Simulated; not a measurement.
# C3OAlSiH11, PBE: a self-consistent calculation at fixed positions

Program: an electronic-structure code (development build), plane waves with its own PAW datasets. The system is an isolated atom, molecule or cluster in a periodic box.

## Input

Lengths are in Å, energies in eV and positions fractional. Keys for the starting density, mixing and convergence are left out.

```yaml
crystal:
  lattice:
    - [12.982339, 0.0, 0.0]
    - [0.0, 13.212772, 0.0]
    - [0.0, 0.0, 11.364048]
  atoms:
    - { symbol: C, position: [0.354175701, 0.583866324, 0.428355425] }
    - { symbol: O, position: [0.32916664, 0.49557875, 0.463899585] }
    - { symbol: Al, position: [0.495835477, 0.614306847, 0.497504541] }
    - { symbol: Si, position: [0.631191146, 0.503664602, 0.466909919] }
    - { symbol: C, position: [0.587824213, 0.363029372, 0.482347521] }
    - { symbol: C, position: [0.525348195, 0.362534847, 0.60020356] }
    - { symbol: H, position: [0.367996972, 0.581228556, 0.329278009] }
    - { symbol: H, position: [0.309565395, 0.648568645, 0.452649419] }
    - { symbol: H, position: [0.288232428, 0.507910493, 0.550165672] }
    - { symbol: H, position: [0.520628039, 0.716794409, 0.578212805] }
    - { symbol: H, position: [0.711767572, 0.519607087, 0.554971574] }
    - { symbol: H, position: [0.666949236, 0.508662464, 0.34951804] }
    - { symbol: H, position: [0.644460915, 0.317627744, 0.480813704] }
    - { symbol: H, position: [0.527427531, 0.352344041, 0.412166394] }
    - { symbol: H, position: [0.581670358, 0.375075475, 0.670721991] }
    - { symbol: H, position: [0.457498399, 0.41028415, 0.601017952] }
    - { symbol: H, position: [0.502533842, 0.283205591, 0.620172652] }
kpoints:
  mp_grid: { grid: [1, 1, 1], shift: [0.0, 0.0, 0.0] }
magnetization:
  spin_polarized: false
scf:
  occupations: { method: fermi_dirac }
  lower_state_search: "off"
hamiltonian:
  pseudopotentials: { kind: paw }
  xc: pbe
basis:
  ecutwfc: 420
```

## Result

- Free energy: -2665.2571 eV per cell, -156.7798 eV per atom (its zero depends on the PAW datasets)
- Energy extrapolated to zero smearing: -2665.2570 eV per cell
- Valence electrons: 36
- k-points at the start of the run: 1
- Spin: not polarised

Electrons near each atom are the smooth valence density's integral over a sphere (radii in Å: C 1.06, O 0.95, Al 1.40, Si 1.40, H 0.66). The spheres may overlap, only waves up to 11 Å⁻¹ are summed, and the values aren't ionic charges.

| Atom | Electrons |
|---|---|
| C 1 | 5.04 |
| O 2 | 6.01 |
| Al 3 | 2.33 |
| Si 4 | 4.11 |
| C 5 | 4.56 |
| C 6 | 4.56 |
| H 7 | 0.83 |
| H 8 | 0.91 |
| H 9 | 0.74 |
| H 10 | 0.65 |
| H 11 | 0.73 |
| H 12 | 0.76 |
| H 13 | 1.07 |
| H 14 | 0.83 |
| H 15 | 0.87 |
| H 16 | 0.88 |
| H 17 | 0.86 |

Long-wave Fourier components of the smooth valence density, as its integral over the cell times exp(-iG·r), in electrons:

| h k l | d, Å | Re | Im |
|---|---|---|---|
| 0 1 0 | 13.213 | -27.4 | -3.65 |
| 1 0 0 | 12.982 | -24.9 | -2.29 |
| 0 0 1 | 11.364 | -30.8 | -1.40 |
| 1 1 0 | 9.260 | 22.8 | 7.31 |
| 1 -1 0 | 9.260 | 12.7 | -1.12 |
| 0 1 1 | 8.616 | 26.8 | 5.43 |
| 0 1 -1 | 8.616 | 20.2 | 0.32 |
| 1 0 1 | 8.551 | 18.4 | 1.71 |
| 1 0 -1 | 8.551 | 23.6 | 3.02 |
| 1 1 1 | 7.179 | -20.0 | -8.13 |
| 1 1 -1 | 7.179 | -18.8 | -4.67 |
| 1 -1 1 | 7.179 | -6.05 | 0.48 |
| 1 -1 -1 | 7.179 | -15.5 | -0.11 |
| 0 2 0 | 6.606 | 10.3 | 3.46 |

This state isn't known to be the ground state.
